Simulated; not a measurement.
# C2Li2, PBE: a self-consistent calculation at fixed positions

Program: an electronic-structure code (development build), plane waves with its own PAW datasets. The cell is disordered. It was generated, and needn't be a real material.

## Input

Lengths are in Å, energies in eV and positions fractional. Keys for the starting density, mixing and convergence are left out.

```yaml
crystal:
  lattice:
    - [4.060599, -0.167185, 0.47135]
    - [0.148578, 3.876542, 0.491273]
    - [0.535308, 0.15459, 3.416331]
  atoms:
    - { symbol: C, position: [0.551994, 0.930171, 0.112559] }
    - { symbol: C, position: [0.854072, 0.813308, 0.619056] }
    - { symbol: Li, position: [0.265877, 0.176718, 0.652063] }
    - { symbol: Li, position: [0.846605, 0.429148, 0.208481] }
kpoints:
  mp_grid: { grid: [5, 5, 6], shift: [0.0, 0.5, 0.5] }
magnetization:
  spin_polarized: false
scf:
  occupations: { method: fermi_dirac }
  lower_state_search: "off"
hamiltonian:
  pseudopotentials: { kind: paw }
  xc: pbe
basis:
  ecutwfc: 420
```

## Result

- Free energy: -905.2873 eV per cell, -226.3218 eV per atom (its zero depends on the PAW datasets)
- Energy extrapolated to zero smearing: -905.2680 eV per cell
- Valence electrons: 14
- k-points at the start of the run: 75
- Spin: not polarised

Electrons near each atom are the smooth valence density's integral over a sphere (radii in Å: C 1.06, Li 1.40). The spheres may overlap, only waves up to 11 Å⁻¹ are summed, and the values aren't ionic charges.

| Atom | Electrons |
|---|---|
| C 1 | 3.23 |
| C 2 | 3.24 |
| Li 3 | 2.72 |
| Li 4 | 2.81 |

Long-wave Fourier components of the smooth valence density, as its integral over the cell times exp(-iG·r), in electrons:

| h k l | d, Å | Re | Im |
|---|---|---|---|
| 1 0 0 | 3.942 | 0.02 | 2.88 |
| 0 1 0 | 3.848 | 2.77 | 1.12 |
| 0 0 1 | 3.284 | -0.60 | -0.24 |
| 1 0 1 | 2.939 | -0.12 | 1.85 |
| 1 -1 0 | 2.805 | 0.39 | -1.15 |
| 0 1 1 | 2.751 | -0.23 | 1.43 |
| 1 1 0 | 2.705 | -4.79 | -0.90 |
| 1 1 1 | 2.500 | -2.06 | -1.76 |
| 0 1 -1 | 2.304 | -0.16 | -1.36 |
| 1 0 -1 | 2.245 | -3.49 | 0.27 |
| 1 -1 1 | 2.200 | -2.03 | 5.09 |
| 1 -1 -1 | 2.072 | -3.06 | -2.54 |
| 2 0 0 | 1.971 | -1.34 | 2.17 |
| 2 0 1 | 1.933 | 1.53 | -2.23 |

This state isn't known to be the ground state.
